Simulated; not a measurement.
# Mo4Li3PbS8, PBE +U: a self-consistent calculation at fixed positions

Program: an electronic-structure code (development build), plane waves with its own PAW datasets. The cell is a crystal's, with a point defect. It was generated, and needn't be a real material.

## Input

Lengths are in Å, energies in eV and positions fractional. Keys for the starting density, mixing and convergence are left out.

```yaml
crystal:
  lattice:
    - [3.880278, 5.788015, 0.198864]
    - [-3.073278, 5.635361, -0.13168]
    - [0.402905, 0.267744, 6.232109]
  atoms:
    - { symbol: Mo, position: [0.524998, 0.183434, 0.497751], spin: 2.0 }
    - { symbol: Mo, position: [0.521082, 0.753418, 0.506931], spin: -2.0 }
    - { symbol: Li, position: [0.01004, 0.724961, 0.020623] }
    - { symbol: Pb, position: [0.000134, 0.288436, 0.0082] }
    - { symbol: Mo, position: [0.937693, 0.837673, 0.44741], spin: 2.0 }
    - { symbol: Mo, position: [0.044427, 0.225708, 0.498292], spin: -2.0 }
    - { symbol: S, position: [0.121764, 0.424936, 0.80695] }
    - { symbol: S, position: [0.940708, 0.559637, 0.248591] }
    - { symbol: S, position: [0.68385, 0.931346, 0.82403] }
    - { symbol: S, position: [0.334309, 0.094313, 0.260398] }
    - { symbol: S, position: [0.180203, 0.828761, 0.749521] }
    - { symbol: S, position: [0.898643, 0.065236, 0.224012] }
    - { symbol: S, position: [0.727376, 0.345403, 0.717747] }
    - { symbol: S, position: [0.269375, 0.634244, 0.26321] }
    - { symbol: Li, position: [0.533971, 0.159479, 0.035653] }
    - { symbol: Li, position: [0.509653, 0.788223, 0.965735] }
  symmetry: { detect: false, time_reversal: true }
kpoints:
  mp_grid: { grid: [3, 3, 3], shift: [0.5, 0.0, 0.0] }
magnetization:
  spin_polarized: true
scf:
  occupations: { method: fermi_dirac, width: 0.0259 }
  lower_state_search: "off"
hamiltonian:
  pseudopotentials: { kind: paw }
  xc: pbe
  hubbard:
    projectors: all-electron-ortho-atomic
    sites: [{ species: Mo, l: d, u_eff: 1.32 }]
basis:
  ecutwfc: 420
```

## Result

- Free energy: -39545.7269 eV per cell, -2471.6079 eV per atom (its zero depends on the PAW datasets)
- Energy extrapolated to zero smearing: -39545.7218 eV per cell
- Valence electrons: 127
- k-points at the start of the run: 14
- Spin: collinear
- Total spin moment of the cell: about -1.2 μB

Electrons near each atom are the smooth valence density's integral over a sphere (radii in Å: Mo 1.40, Li 1.40, Pb 1.40, S 1.32). The spheres may overlap, only waves up to 11 Å⁻¹ are summed, and the values aren't ionic charges. The spin moments are the program's own, from other spheres that don't overlap.

| Atom | Electrons | Spin moment, μB |
|---|---|---|
| Mo 1 | 12.61 | -0.56 |
| Mo 2 | 12.37 | -1.07 |
| Li 3 | 4.35 | 0.00 |
| Pb 4 | 13.22 | 0.00 |
| Mo 5 | 13.59 | 0.07 |
| Mo 6 | 13.03 | 0.53 |
| S 7 | 6.23 | 0.01 |
| S 8 | 6.15 | 0.01 |
| S 9 | 5.59 | -0.01 |
| S 10 | 5.88 | 0.01 |
| S 11 | 5.37 | -0.01 |
| S 12 | 6.22 | 0.00 |
| S 13 | 5.57 | 0.02 |
| S 14 | 5.51 | 0.04 |
| Li 15 | 4.01 | 0.00 |
| Li 16 | 3.28 | 0.00 |

Long-wave Fourier components of the smooth valence density, as its integral over the cell times exp(-iG·r), in electrons:

| h k l | d, Å | Re | Im |
|---|---|---|---|
| 0 0 1 | 6.205 | -24.8 | -5.40 |
| 1 0 0 | 6.139 | 16.5 | 2.29 |
| 1 1 0 | 5.696 | -8.63 | -4.91 |
| 0 1 0 | 5.682 | 12.1 | -7.95 |
| 1 0 1 | 4.652 | 7.26 | -9.22 |
| 0 1 -1 | 4.340 | -12.4 | -2.92 |
| 1 1 1 | 4.290 | 1.54 | -3.17 |
| 1 0 -1 | 4.124 | 13.3 | 3.61 |
| 1 1 -1 | 4.109 | -7.26 | -5.63 |
| 0 1 1 | 4.056 | -8.76 | -8.06 |
| 2 1 0 | 3.456 | -2.65 | -4.76 |
| 1 -1 0 | 3.446 | -5.48 | 12.4 |
| 1 2 0 | 3.210 | -7.46 | 14.7 |
| 1 -1 1 | 3.162 | -13.3 | 1.22 |

This state isn't known to be the ground state.
